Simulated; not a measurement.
# Se2Au2Nb2, a composed functional: a self-consistent calculation at fixed positions

Program: an electronic-structure code (development build), plane waves with its own PAW datasets. The cell is a known structure type with other elements put in, then strained and with its atoms displaced. It was generated, and needn't be a real material.

## Input

Lengths are in Å, energies in eV and positions fractional. Keys for the starting density, mixing and convergence are left out.

```yaml
crystal:
  lattice:
    - [4.353686, 0.088835, 0.036436]
    - [-2.09991, 3.828763, 0.019693]
    - [0.067678, 0.081311, 7.827074]
  atoms:
    - { symbol: Se, position: [0.283335, 0.653613, 0.785832] }
    - { symbol: Se, position: [0.602836, 0.368898, 0.260079] }
    - { symbol: Au, position: [0.252245, 0.607282, 0.279923] }
    - { symbol: Au, position: [0.649286, 0.307317, 0.773439] }
    - { symbol: Nb, position: [0.045705, 0.047804, 0.981663] }
    - { symbol: Nb, position: [0.967607, 0.978821, 0.524053] }
kpoints:
  mp_grid: { grid: [3, 3, 1], shift: [0, 0, 0] }
magnetization:
  spin_polarized: false
scf:
  occupations: { method: fermi_dirac }
hamiltonian:
  pseudopotentials: { kind: paw }
  xc:
    exchange: hjs_pbesol
    correlation: pbesol
    exx: { coeff: 0.179, omega: 0.222 }
basis:
  ecutwfc: 420
```

## Result

The hybrid ran on the mesh above. Its free energy and density were then corrected to a 5×5×3 mesh, by adding the change that a PBEsol run showed between the two meshes.

- Free energy: -45950.2071 eV per cell, -7658.3678 eV per atom (its zero depends on the PAW datasets)
- Valence electrons: 96
- k-points at the start of the run: 5
- Spin: not polarised

Electrons near each atom are the smooth valence density's integral over a sphere (radii in Å: Se 1.40, Au 1.40, Nb 1.40). The spheres may overlap, only waves up to 11 Å⁻¹ are summed, and the values aren't ionic charges.

| Atom | Electrons |
|---|---|
| Se 1 | 15.15 |
| Se 2 | 15.25 |
| Au 3 | 18.07 |
| Au 4 | 18.05 |
| Nb 5 | 10.94 |
| Nb 6 | 10.83 |

Long-wave Fourier components of the smooth valence density, as its integral over the cell times exp(-iG·r), in electrons:

| h k l | d, Å | Re | Im |
|---|---|---|---|
| 0 0 1 | 7.825 | 1.74 | 2.88 |
| 0 0 2 | 3.913 | -33.8 | 15.8 |
| 0 1 0 | 3.870 | -15.0 | -4.74 |
| 1 0 0 | 3.859 | -4.66 | -8.14 |
| 1 -1 0 | 3.729 | -6.76 | -3.30 |
| 0 1 1 | 3.497 | 2.30 | 5.08 |
| 1 0 1 | 3.495 | -6.22 | -1.21 |
| 0 1 -1 | 3.442 | -2.21 | -12.9 |
| 1 0 -1 | 3.428 | 3.80 | -4.31 |
| 1 -1 1 | 3.373 | -0.56 | -7.37 |
| 1 -1 -1 | 3.361 | -2.12 | 4.77 |
| 1 0 2 | 2.782 | 33.6 | -0.20 |
| 0 1 2 | 2.779 | 33.5 | -5.73 |
| 0 1 -2 | 2.725 | 35.9 | 10.2 |

This state isn't known to be the ground state.
